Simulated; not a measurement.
# Hf2Ge4Be, r2SCAN: a self-consistent calculation at fixed positions

Program: an electronic-structure code (development build), plane waves with its own PAW datasets. The cell is a crystal's, with a point defect. It was generated, and needn't be a real material.

## Input

Lengths are in Å, energies in eV and positions fractional. Keys for the starting density, mixing and convergence are left out.

```yaml
crystal:
  lattice:
    - [3.961234, 0.025141, -0.002689]
    - [1.931184, -7.912801, -0.028921]
    - [0.002664, -0.013894, -4.012052]
  atoms:
    - { symbol: Hf, position: [0.137656, 0.780034, 0.744769] }
    - { symbol: Hf, position: [0.912396, 0.186266, 0.238566] }
    - { symbol: Ge, position: [0.744287, 0.507925, 0.748382] }
    - { symbol: Ge, position: [0.285323, 0.476344, 0.25058] }
    - { symbol: Ge, position: [0.462086, 0.103531, 0.746803] }
    - { symbol: Ge, position: [0.53195, 0.881948, 0.265206] }
    - { symbol: Be, position: [0.830668, 0.593616, 0.236889] }
kpoints:
  mp_grid: { grid: [5, 3, 5], shift: [0.5, 0.0, 0.5] }
magnetization:
  spin_polarized: false
scf:
  occupations: { method: fermi_dirac }
  lower_state_search: "off"
hamiltonian:
  pseudopotentials: { kind: paw }
  xc: r2scan
basis:
  ecutwfc: 500
```

## Result

- Free energy: -48770.4912 eV per cell, -6967.2130 eV per atom (its zero depends on the PAW datasets)
- Energy extrapolated to zero smearing: -48770.4386 eV per cell
- Valence electrons: 110
- k-points at the start of the run: 38
- Spin: not polarised

Electrons near each atom are the smooth valence density's integral over a sphere (radii in Å: Hf 1.40, Ge 1.40, Be 1.31). The spheres may overlap, only waves up to 11 Å⁻¹ are summed, and the values aren't ionic charges.

| Atom | Electrons |
|---|---|
| Hf 1 | 23.82 |
| Hf 2 | 23.72 |
| Ge 3 | 13.14 |
| Ge 4 | 13.18 |
| Ge 5 | 13.00 |
| Ge 6 | 13.12 |
| Be 7 | 2.77 |

Long-wave Fourier components of the smooth valence density, as its integral over the cell times exp(-iG·r), in electrons:

| h k l | d, Å | Re | Im |
|---|---|---|---|
| 0 1 0 | 7.925 | 6.59 | 2.05 |
| 0 0 1 | 4.012 | -0.56 | -0.93 |
| 0 2 0 | 3.962 | -6.86 | -5.53 |
| 1 0 0 | 3.854 | 6.18 | -4.04 |
| 1 1 0 | 3.832 | 13.8 | -3.42 |
| 0 1 1 | 3.590 | -24.9 | -5.02 |
| 0 1 -1 | 3.569 | 24.0 | 0.18 |
| 1 -1 0 | 3.188 | -21.7 | 2.70 |
| 1 2 0 | 3.150 | -15.1 | -1.46 |
| 0 2 1 | 2.829 | 2.98 | -3.94 |
| 0 2 -1 | 2.809 | -4.08 | 0.27 |
| 1 0 -1 | 2.780 | -5.40 | 2.71 |
| 1 0 1 | 2.779 | 8.89 | -0.94 |
| 1 1 1 | 2.775 | -6.30 | -0.46 |

This state isn't known to be the ground state.
